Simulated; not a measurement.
# P4O10, PBE: a self-consistent calculation at fixed positions

Program: an electronic-structure code (development build), plane waves with its own PAW datasets. The cell is disordered. It was generated, and needn't be a real material.

## Input

Lengths are in Å, energies in eV and positions fractional. Keys for the starting density, mixing and convergence are left out.

```yaml
crystal:
  lattice:
    - [4.432008, 1.842473, -0.715083]
    - [-1.067905, 5.724302, 0.072533]
    - [-0.665229, -0.801444, 6.983928]
  atoms:
    - { symbol: P, position: [0.170006, 0.298674, 0.096995] }
    - { symbol: P, position: [0.22621, 0.477372, 0.489055] }
    - { symbol: P, position: [0.094795, 0.059784, 0.626011] }
    - { symbol: P, position: [0.969878, 0.852906, 0.956362] }
    - { symbol: O, position: [0.65495, 0.609333, 0.426363] }
    - { symbol: O, position: [0.473258, 0.603393, 0.107359] }
    - { symbol: O, position: [0.992179, 0.472588, 0.762016] }
    - { symbol: O, position: [0.609418, 0.100576, 0.687316] }
    - { symbol: O, position: [0.542578, 0.744237, 0.697839] }
    - { symbol: O, position: [0.446384, 0.942397, 0.955897] }
    - { symbol: O, position: [0.767354, 0.843268, 0.245499] }
    - { symbol: O, position: [0.60434, 0.169988, 0.386897] }
    - { symbol: O, position: [0.618746, 0.425868, 0.858977] }
    - { symbol: O, position: [0.69915, 0.201926, 0.108042] }
kpoints:
  mp_grid: { grid: [4, 3, 3], shift: [0.5, 0.0, 0.0] }
magnetization:
  spin_polarized: false
scf:
  occupations: { method: fermi_dirac }
  lower_state_search: "off"
hamiltonian:
  pseudopotentials: { kind: paw }
  xc: pbe
basis:
  ecutwfc: 420
```

## Result

- Free energy: -8652.1016 eV per cell, -618.0073 eV per atom (its zero depends on the PAW datasets)
- Energy extrapolated to zero smearing: -8651.9172 eV per cell
- Valence electrons: 80
- k-points at the start of the run: 18
- Spin: not polarised

Electrons near each atom are the smooth valence density's integral over a sphere (radii in Å: P 1.39, O 0.95). The spheres may overlap, only waves up to 11 Å⁻¹ are summed, and the values aren't ionic charges.

| Atom | Electrons |
|---|---|
| P 1 | 3.62 |
| P 2 | 3.59 |
| P 3 | 3.60 |
| P 4 | 3.60 |
| O 5 | 5.16 |
| O 6 | 5.17 |
| O 7 | 5.25 |
| O 8 | 5.23 |
| O 9 | 5.20 |
| O 10 | 5.24 |
| O 11 | 5.16 |
| O 12 | 5.21 |
| O 13 | 5.14 |
| O 14 | 5.21 |

Long-wave Fourier components of the smooth valence density, as its integral over the cell times exp(-iG·r), in electrons:

| h k l | d, Å | Re | Im |
|---|---|---|---|
| 0 0 1 | 6.787 | 5.33 | 4.48 |
| 0 1 0 | 5.699 | -1.44 | -0.25 |
| 1 0 0 | 4.581 | -18.7 | 16.9 |
| 0 1 -1 | 4.425 | 1.10 | 1.77 |
| 1 0 -1 | 4.371 | -5.56 | -3.43 |
| 0 1 1 | 4.306 | 1.79 | -1.74 |
| 1 1 0 | 3.955 | -2.03 | 0.08 |
| 1 1 -1 | 3.857 | -3.37 | 1.26 |
| 1 0 1 | 3.403 | 2.37 | -0.80 |
| 0 0 2 | 3.393 | -3.43 | -1.84 |
| 1 -1 0 | 3.280 | -3.57 | 4.81 |
| 1 -1 -1 | 3.178 | -5.08 | 8.21 |
| 1 0 -2 | 3.155 | 0.31 | -6.97 |
| 1 1 1 | 3.099 | 11.9 | -5.87 |

This state isn't known to be the ground state.
